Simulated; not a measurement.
# O4GaAu2, r2SCAN: a self-consistent calculation at fixed positions

Program: an electronic-structure code (development build), plane waves with its own PAW datasets. The cell is a crystal's, with a point defect. It was generated, and needn't be a real material.

## Input

Lengths are in Å, energies in eV and positions fractional. Keys for the starting density, mixing and convergence are left out.

```yaml
crystal:
  lattice:
    - [3.06441, -0.08298, 0.062858]
    - [-1.604068, 2.703278, -0.065042]
    - [0.257895, -0.15924, 12.495074]
  atoms:
    - { symbol: O, position: [0.336419, 0.677853, 0.087917] }
    - { symbol: O, position: [0.697508, 0.349816, 0.587297] }
    - { symbol: O, position: [0.312528, 0.658021, 0.422528] }
    - { symbol: O, position: [0.64549, 0.312739, 0.920036] }
    - { symbol: Ga, position: [0.962859, 0.971503, 0.500156] }
    - { symbol: Au, position: [0.347426, 0.662182, 0.247219] }
    - { symbol: Au, position: [0.734417, 0.358193, 0.754671] }
kpoints:
  mp_grid: { grid: [7, 7, 2], shift: [0.5, 0.5, 0.0] }
magnetization:
  spin_polarized: false
scf:
  occupations: { method: fermi_dirac, width: 0.0535 }
  lower_state_search: "off"
hamiltonian:
  pseudopotentials: { kind: paw }
  xc: r2scan
basis:
  ecutwfc: 500
```

## Result

- Free energy: -32381.6947 eV per cell, -4625.9564 eV per atom (its zero depends on the PAW datasets)
- Energy extrapolated to zero smearing: -32381.6568 eV per cell
- Valence electrons: 75
- k-points at the start of the run: 50
- Spin: not polarised

Electrons near each atom are the smooth valence density's integral over a sphere (radii in Å: O 0.95, Ga 1.40, Au 1.40). The spheres may overlap, only waves up to 11 Å⁻¹ are summed, and the values aren't ionic charges.

| Atom | Electrons |
|---|---|
| O 1 | 5.26 |
| O 2 | 5.72 |
| O 3 | 5.74 |
| O 4 | 5.21 |
| Ga 5 | 12.53 |
| Au 6 | 17.78 |
| Au 7 | 17.76 |

Long-wave Fourier components of the smooth valence density, as its integral over the cell times exp(-iG·r), in electrons:

| h k l | d, Å | Re | Im |
|---|---|---|---|
| 0 0 1 | 12.485 | -11.7 | 0.07 |
| 0 0 2 | 6.242 | -10.5 | -0.28 |
| 0 0 3 | 4.162 | -12.6 | 0.11 |
| 0 0 4 | 3.121 | 24.5 | 0.34 |
| 1 -1 0 | 2.715 | -12.1 | 2.67 |
| 1 -1 1 | 2.679 | 15.5 | -4.07 |
| 0 1 0 | 2.658 | -11.4 | 2.29 |
| 1 -1 -1 | 2.627 | -31.1 | 2.37 |
| 0 1 -1 | 2.613 | -30.5 | -0.85 |
| 1 0 0 | 2.592 | -5.80 | 3.52 |
| 0 1 1 | 2.587 | 15.9 | -2.99 |
| 1 0 1 | 2.550 | -34.0 | 2.82 |
| 1 -1 2 | 2.534 | 15.5 | -1.51 |
| 1 0 -1 | 2.527 | 15.1 | -6.45 |

This state isn't known to be the ground state.
